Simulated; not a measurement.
# O7Cu3YBa2, a composed functional: a self-consistent calculation at fixed positions

Program: an electronic-structure code (development build), plane waves with its own PAW datasets. The cell matches entry 1538678 of the Crystallography Open Database, at 0.972 times its volume per atom.

## Input

Lengths are in Å, energies in eV and positions fractional. Keys for the starting density, mixing and convergence are left out.

```yaml
crystal:
  lattice:
    - [3.78363926, 0.0, 0.0]
    - [0.0, 3.84306815, 0.0]
    - [0.0, 0.0, 11.55099503]
  atoms:
    - { symbol: O, position: [0.0, 0.5, 0.372] }
    - { symbol: O, position: [0.0, 0.5, 0.628] }
    - { symbol: Cu, position: [0.0, 0.0, 0.0] }
    - { symbol: "Y", position: [0.5, 0.5, 0.5] }
    - { symbol: Cu, position: [0.0, 0.0, 0.354] }
    - { symbol: Cu, position: [0.0, 0.0, 0.646] }
    - { symbol: O, position: [0.5, 0.0, 0.389] }
    - { symbol: O, position: [0.5, 0.0, 0.611] }
    - { symbol: O, position: [0.0, 0.5, 0.0] }
    - { symbol: O, position: [0.0, 0.0, 0.157] }
    - { symbol: O, position: [0.0, 0.0, 0.843] }
    - { symbol: Ba, position: [0.5, 0.5, 0.183] }
    - { symbol: Ba, position: [0.5, 0.5, 0.817] }
kpoints:
  mp_grid: { grid: [5, 5, 2], shift: [0.0, 0.5, 0.0] }
magnetization:
  spin_polarized: false
scf:
  occupations: { method: methfessel_paxton, width: 0.0607 }
  lower_state_search: "off"
hamiltonian:
  pseudopotentials: { kind: paw }
  xc: { exchange: r2scan, correlation: pbe }
basis:
  ecutwfc: 500
```

## Result

- Free energy: -39667.8551 eV per cell, -3051.3735 eV per atom (its zero depends on the PAW datasets)
- Energy extrapolated to zero smearing: -39667.8548 eV per cell
- Valence electrons: 130
- k-points at the start of the run: 18
- Spin: not polarised

Electrons near each atom are the smooth valence density's integral over a sphere (radii in Å: O 0.95, Cu 1.40, Y 1.40, Ba 1.40). The spheres may overlap, only waves up to 11 Å⁻¹ are summed, and the values aren't ionic charges.

| Atom | Electrons |
|---|---|
| O 1 | 5.75 |
| O 2 | 5.75 |
| Cu 3 | 19.59 |
| Y 4 | 9.03 |
| Cu 5 | 19.19 |
| Cu 6 | 19.19 |
| O 7 | 5.76 |
| O 8 | 5.76 |
| O 9 | 5.67 |
| O 10 | 5.72 |
| O 11 | 5.72 |
| Ba 12 | 7.40 |
| Ba 13 | 7.40 |

Long-wave Fourier components of the smooth valence density, as its integral over the cell times exp(-iG·r), in electrons:

| h k l | d, Å | Re | Im |
|---|---|---|---|
| 0 0 1 | 11.551 | -11.6 | 0.00 |
| 0 0 2 | 5.776 | 9.99 | 0.00 |
| 0 0 3 | 3.850 | 36.5 | 0.00 |
| 0 1 0 | 3.843 | 35.8 | 0.00 |
| 1 0 0 | 3.784 | 46.2 | 0.00 |
| 0 1 1 | 3.647 | -1.08 | 0.00 |
| 0 1 -1 | 3.647 | -1.08 | 0.00 |
| 1 0 1 | 3.596 | 10.6 | 0.00 |
| 1 0 -1 | 3.596 | 10.6 | 0.00 |
| 0 1 2 | 3.200 | 0.09 | 0.00 |
| 0 1 -2 | 3.200 | 0.09 | 0.00 |
| 1 0 2 | 3.165 | 5.47 | 0.00 |
| 1 0 -2 | 3.165 | 5.47 | 0.00 |
| 0 0 4 | 2.888 | -25.0 | 0.00 |

This state isn't known to be the ground state.
